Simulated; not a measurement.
# Ni, PBE: a self-consistent calculation at fixed positions

Program: an electronic-structure code (development build), plane waves with its own PAW datasets. The system is an isolated atom, molecule or cluster in a periodic box.

## Input

Lengths are in Å, energies in eV and positions fractional. Keys for the starting density, mixing and convergence are left out.

```yaml
crystal:
  lattice:
    - [8.955506, 0.0, 0.0]
    - [0.0, 5.734766, 0.0]
    - [0.0, 0.0, 5.976341]
  atoms:
    - { symbol: Ni, position: [0.325721, 0.853148, 0.738926] }
kpoints:
  mp_grid: { grid: [1, 1, 1], shift: [0.0, 0.0, 0.0] }
magnetization:
  spin_polarized: false
scf:
  occupations: { method: fermi_dirac }
  lower_state_search: "off"
hamiltonian:
  pseudopotentials: { kind: paw }
  xc: pbe
basis:
  ecutwfc: 420
```

## Result

- Free energy: -5834.9285 eV per cell, -5834.9285 eV per atom (its zero depends on the PAW datasets)
- Energy extrapolated to zero smearing: -5834.6901 eV per cell
- Valence electrons: 18
- k-points at the start of the run: 1
- Spin: not polarised

Electrons near each atom are the smooth valence density's integral over a sphere (radii in Å: Ni 1.38). The spheres may overlap, only waves up to 11 Å⁻¹ are summed, and the values aren't ionic charges.

| Atom | Electrons |
|---|---|
| Ni 1 | 16.77 |

Long-wave Fourier components of the smooth valence density, as its integral over the cell times exp(-iG·r), in electrons:

| h k l | d, Å | Re | Im |
|---|---|---|---|
| 1 0 0 | 8.956 | -7.92 | -15.4 |
| 0 0 1 | 5.976 | -1.15 | 16.4 |
| 0 1 0 | 5.735 | 9.87 | 13.0 |
| 1 0 1 | 4.971 | 14.7 | -6.30 |
| 1 0 -1 | 4.971 | -13.6 | 8.27 |
| 1 1 0 | 4.829 | 6.85 | -14.3 |
| 1 -1 0 | 4.829 | -15.6 | -2.72 |
| 2 0 0 | 4.478 | -9.06 | 12.7 |
| 0 1 1 | 4.138 | -12.7 | 8.33 |
| 0 1 -1 | 4.138 | 11.5 | -10.0 |
| 1 1 1 | 3.756 | 12.9 | 7.31 |
| 1 1 -1 | 3.756 | -13.8 | -5.45 |
| 1 -1 1 | 3.756 | 3.55 | -14.4 |
| 1 -1 -1 | 3.756 | -1.52 | 14.7 |

This state isn't known to be the ground state.
